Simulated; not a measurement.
# Cd2YP2, a composed functional: a self-consistent calculation at fixed positions

Program: an electronic-structure code (development build), plane waves with its own PAW datasets. The cell is a known structure type with other elements put in, then strained and with its atoms displaced. It was generated, and needn't be a real material.

## Input

Lengths are in Å, energies in eV and positions fractional. Keys for the starting density, mixing and convergence are left out.

```yaml
crystal:
  lattice:
    - [2.283581, 3.657732, -0.089141]
    - [-2.18604, 3.601417, 0.052332]
    - [-0.232569, -0.034937, 7.118628]
  atoms:
    - { symbol: Cd, position: [0.355661, 0.304792, 0.649762] }
    - { symbol: Cd, position: [0.672219, 0.637084, 0.373991] }
    - { symbol: "Y", position: [0.984878, 0.016026, 0.991464] }
    - { symbol: P, position: [0.333252, 0.345315, 0.23262] }
    - { symbol: P, position: [0.674283, 0.666358, 0.764934] }
kpoints:
  mp_grid: { grid: [5, 5, 3], shift: [0.5, 0.5, 0.0] }
magnetization:
  spin_polarized: false
scf:
  occupations: { method: methfessel_paxton, width: 0.2603 }
  lower_state_search: "off"
hamiltonian:
  pseudopotentials: { kind: paw }
  xc: { exchange: rpbe, correlation: lyp }
basis:
  ecutwfc: 420
```

## Result

- Free energy: -21894.9359 eV per cell, -4378.9872 eV per atom (its zero depends on the PAW datasets)
- Energy extrapolated to zero smearing: -21894.9338 eV per cell
- Valence electrons: 61
- k-points at the start of the run: 38
- Spin: not polarised

Electrons near each atom are the smooth valence density's integral over a sphere (radii in Å: Cd 1.40, Y 1.40, P 1.39). The spheres may overlap, only waves up to 11 Å⁻¹ are summed, and the values aren't ionic charges.

| Atom | Electrons |
|---|---|
| Cd 1 | 18.82 |
| Cd 2 | 18.77 |
| Y 3 | 8.81 |
| P 4 | 4.51 |
| P 5 | 4.61 |

Long-wave Fourier components of the smooth valence density, as its integral over the cell times exp(-iG·r), in electrons:

| h k l | d, Å | Re | Im |
|---|---|---|---|
| 0 0 1 | 7.107 | -13.6 | 2.28 |
| 1 0 0 | 3.845 | -12.8 | 2.15 |
| 0 1 0 | 3.758 | -11.5 | -3.35 |
| 1 1 0 | 3.629 | -9.75 | -1.16 |
| 0 0 2 | 3.554 | -3.48 | 1.33 |
| 1 0 -1 | 3.470 | 1.66 | 0.22 |
| 0 1 1 | 3.392 | 30.2 | 2.92 |
| 1 0 1 | 3.300 | 29.6 | -3.63 |
| 0 1 -1 | 3.256 | -0.14 | -3.45 |
| 1 1 -1 | 3.243 | 28.7 | 4.60 |
| 1 1 1 | 3.220 | -1.84 | -0.13 |
| 1 0 -2 | 2.691 | 29.1 | 1.27 |
| 0 1 2 | 2.648 | -13.5 | -0.63 |
| 1 1 -2 | 2.550 | -13.8 | -5.18 |

This state isn't known to be the ground state.
